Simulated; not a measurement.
# Ni8Si4, PBEsol: a self-consistent calculation at fixed positions

Program: an electronic-structure code (development build), plane waves with its own PAW datasets. The cell is a known structure type with other elements put in, at an estimated volume. It was generated, and needn't be a real material.

## Input

Lengths are in Å, energies in eV and positions fractional. Keys for the starting density, mixing and convergence are left out.

```yaml
crystal:
  lattice:
    - [0.0, 5.39972246, 0.0]
    - [2.69986123, -2.69986123, 2.2965081]
    - [-5.39972246, 0.0, 4.5930162]
  atoms:
    - { symbol: Ni, position: [0.3755, 0.417, 0.0415] }
    - { symbol: Ni, position: [0.8755, 0.417, 0.5415] }
    - { symbol: Ni, position: [0.2915, 0.917, 0.2915] }
    - { symbol: Ni, position: [0.7915, 0.917, 0.7915] }
    - { symbol: Ni, position: [0.3745, 0.083, 0.7085] }
    - { symbol: Ni, position: [0.8745, 0.083, 0.2085] }
    - { symbol: Ni, position: [0.4585, 0.583, 0.4585] }
    - { symbol: Ni, position: [0.9585, 0.583, 0.9585] }
    - { symbol: Si, position: [0.25, 0.5, 0.75] }
    - { symbol: Si, position: [0.75, 0.5, 0.25] }
    - { symbol: Si, position: [0.0, 0.0, 0.5] }
    - { symbol: Si, position: [0.5, 0.0, 0.0] }
kpoints:
  mp_grid: { grid: [4, 5, 3], shift: [0.0, 0.0, 0.0] }
magnetization:
  spin_polarized: false
scf:
  occupations: { method: fermi_dirac, width: 0.015 }
hamiltonian:
  pseudopotentials: { kind: paw }
  xc: pbesol
basis:
  ecutwfc: 420
```

## Result

- Free energy: -48930.6256 eV per cell, -4077.5521 eV per atom (its zero depends on the PAW datasets)
- Energy extrapolated to zero smearing: -48930.6237 eV per cell
- Valence electrons: 160
- k-points at the start of the run: 31
- Spin: not polarised

Electrons near each atom are the smooth valence density's integral over a sphere (radii in Å: Ni 1.38, Si 1.40). The spheres may overlap, only waves up to 11 Å⁻¹ are summed, and the values aren't ionic charges.

| Atom | Electrons |
|---|---|
| Ni 1 | 18.00 |
| Ni 2 | 18.00 |
| Ni 3 | 18.00 |
| Ni 4 | 18.00 |
| Ni 5 | 18.00 |
| Ni 6 | 18.00 |
| Ni 7 | 18.00 |
| Ni 8 | 18.00 |
| Si 9 | 4.33 |
| Si 10 | 4.33 |
| Si 11 | 4.33 |
| Si 12 | 4.33 |

Long-wave Fourier components of the smooth valence density, as its integral over the cell times exp(-iG·r), in electrons:

| h k l | d, Å | Re | Im |
|---|---|---|---|
| 1 0 -1 | 3.818 | 22.5 | 0.00 |
| 1 -1 1 | 3.818 | 22.5 | 0.00 |
| 0 1 -2 | 2.700 | -49.0 | 0.00 |
| 2 -1 0 | 2.700 | -49.0 | 0.00 |
| 0 1 2 | 2.296 | -91.7 | 0.00 |
| 1 0 -3 | 2.137 | 0.00 | -66.0 |
| 1 1 -1 | 2.137 | 0.00 | 66.0 |
| 1 -2 1 | 2.137 | 0.00 | 66.0 |
| 1 -1 3 | 2.137 | 0.00 | -66.0 |
| 2 0 0 | 2.137 | 0.00 | 66.0 |
| 2 -2 0 | 2.137 | 0.00 | 66.0 |
| 2 -1 2 | 2.137 | 0.00 | -66.0 |
| 2 -1 -2 | 2.137 | 0.00 | -66.0 |
| 1 0 3 | 1.968 | -20.3 | 0.00 |

This state isn't known to be the ground state.
